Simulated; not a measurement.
# EuBa7F16, PBE: a self-consistent calculation at fixed positions

Program: an electronic-structure code (development build), plane waves with its own PAW datasets. The cell is a crystal's, with a point defect. It was generated, and needn't be a real material.

## Input

Lengths are in Å, energies in eV and positions fractional. Keys for the starting density, mixing and convergence are left out.

```yaml
crystal:
  lattice:
    - [0.0, 6.24393639, 6.24393639]
    - [6.24393639, 0.0, 6.24393639]
    - [6.24393639, 6.24393639, 0.0]
  atoms:
    - { symbol: Eu, position: [0.0, 0.0, 0.0], spin: 7.0 }
    - { symbol: Ba, position: [0.0, 0.0, 0.5] }
    - { symbol: Ba, position: [0.0, 0.5, 0.0] }
    - { symbol: Ba, position: [0.0, 0.5, 0.5] }
    - { symbol: Ba, position: [0.5, 0.0, 0.0] }
    - { symbol: Ba, position: [0.5, 0.0, 0.5] }
    - { symbol: Ba, position: [0.5, 0.5, 0.0] }
    - { symbol: Ba, position: [0.5, 0.5, 0.5] }
    - { symbol: F, position: [0.125, 0.125, 0.125] }
    - { symbol: F, position: [0.125, 0.125, 0.625] }
    - { symbol: F, position: [0.125, 0.625, 0.125] }
    - { symbol: F, position: [0.125, 0.625, 0.625] }
    - { symbol: F, position: [0.625, 0.125, 0.125] }
    - { symbol: F, position: [0.625, 0.125, 0.625] }
    - { symbol: F, position: [0.625, 0.625, 0.125] }
    - { symbol: F, position: [0.625, 0.625, 0.625] }
    - { symbol: F, position: [0.375, 0.375, 0.375] }
    - { symbol: F, position: [0.375, 0.375, 0.875] }
    - { symbol: F, position: [0.375, 0.875, 0.375] }
    - { symbol: F, position: [0.375, 0.875, 0.875] }
    - { symbol: F, position: [0.875, 0.375, 0.375] }
    - { symbol: F, position: [0.875, 0.375, 0.875] }
    - { symbol: F, position: [0.875, 0.875, 0.375] }
    - { symbol: F, position: [0.875, 0.875, 0.875] }
kpoints:
  mp_grid: { grid: [3, 3, 3], shift: [0.0, 0.0, 0.0] }
magnetization:
  spin_polarized: true
scf:
  occupations: { method: fermi_dirac, width: 0.0149 }
hamiltonian:
  pseudopotentials: { kind: paw }
  xc: pbe
basis:
  ecutwfc: 420
```

## Result

- Free energy: -63395.5329 eV per cell, -2641.4805 eV per atom (its zero depends on the PAW datasets)
- Energy extrapolated to zero smearing: -63395.5329 eV per cell
- Valence electrons: 199
- k-points at the start of the run: 4
- Spin: collinear
- Total spin moment of the cell: about 7.0 μB

Electrons near each atom are the smooth valence density's integral over a sphere (radii in Å: Eu 1.40, Ba 1.40, F 0.96). The spheres may overlap, only waves up to 11 Å⁻¹ are summed, and the values aren't ionic charges. The spin moments are the program's own, from other spheres that don't overlap.

| Atom | Electrons | Spin moment, μB |
|---|---|---|
| Eu 1 | 14.72 | 6.83 |
| Ba 2 | 7.35 | 0.00 |
| Ba 3 | 7.35 | 0.00 |
| Ba 4 | 7.35 | 0.00 |
| Ba 5 | 7.35 | 0.00 |
| Ba 6 | 7.35 | 0.00 |
| Ba 7 | 7.35 | 0.00 |
| Ba 8 | 7.35 | 0.00 |
| F 9 | 6.69 | 0.00 |
| F 10 | 6.69 | 0.00 |
| F 11 | 6.69 | 0.00 |
| F 12 | 6.70 | 0.00 |
| F 13 | 6.69 | 0.00 |
| F 14 | 6.70 | 0.00 |
| F 15 | 6.70 | 0.00 |
| F 16 | 6.70 | 0.00 |
| F 17 | 6.70 | 0.00 |
| F 18 | 6.70 | 0.00 |
| F 19 | 6.70 | 0.00 |
| F 20 | 6.69 | 0.00 |
| F 21 | 6.70 | 0.00 |
| F 22 | 6.69 | 0.00 |
| F 23 | 6.69 | 0.00 |
| F 24 | 6.69 | 0.00 |

Long-wave Fourier components of the smooth valence density, as its integral over the cell times exp(-iG·r), in electrons:

| h k l | d, Å | Re | Im |
|---|---|---|---|
| 0 1 0 | 7.210 | 6.97 | 0.00 |
| 1 0 0 | 7.210 | 6.97 | 0.00 |
| 0 0 1 | 7.210 | 6.97 | 0.00 |
| 1 1 1 | 7.210 | 6.97 | 0.00 |
| 0 1 1 | 6.244 | 6.96 | 0.00 |
| 1 0 1 | 6.244 | 6.96 | 0.00 |
| 1 1 0 | 6.244 | 6.96 | 0.00 |
| 0 1 -1 | 4.415 | 6.81 | 0.00 |
| 1 0 -1 | 4.415 | 6.81 | 0.00 |
| 1 1 2 | 4.415 | 6.81 | 0.00 |
| 1 2 1 | 4.415 | 6.81 | 0.00 |
| 1 -1 0 | 4.415 | 6.81 | 0.00 |
| 2 1 1 | 4.415 | 6.81 | 0.00 |
| 2 2 1 | 3.765 | 6.70 | 0.00 |

This state isn't known to be the ground state.
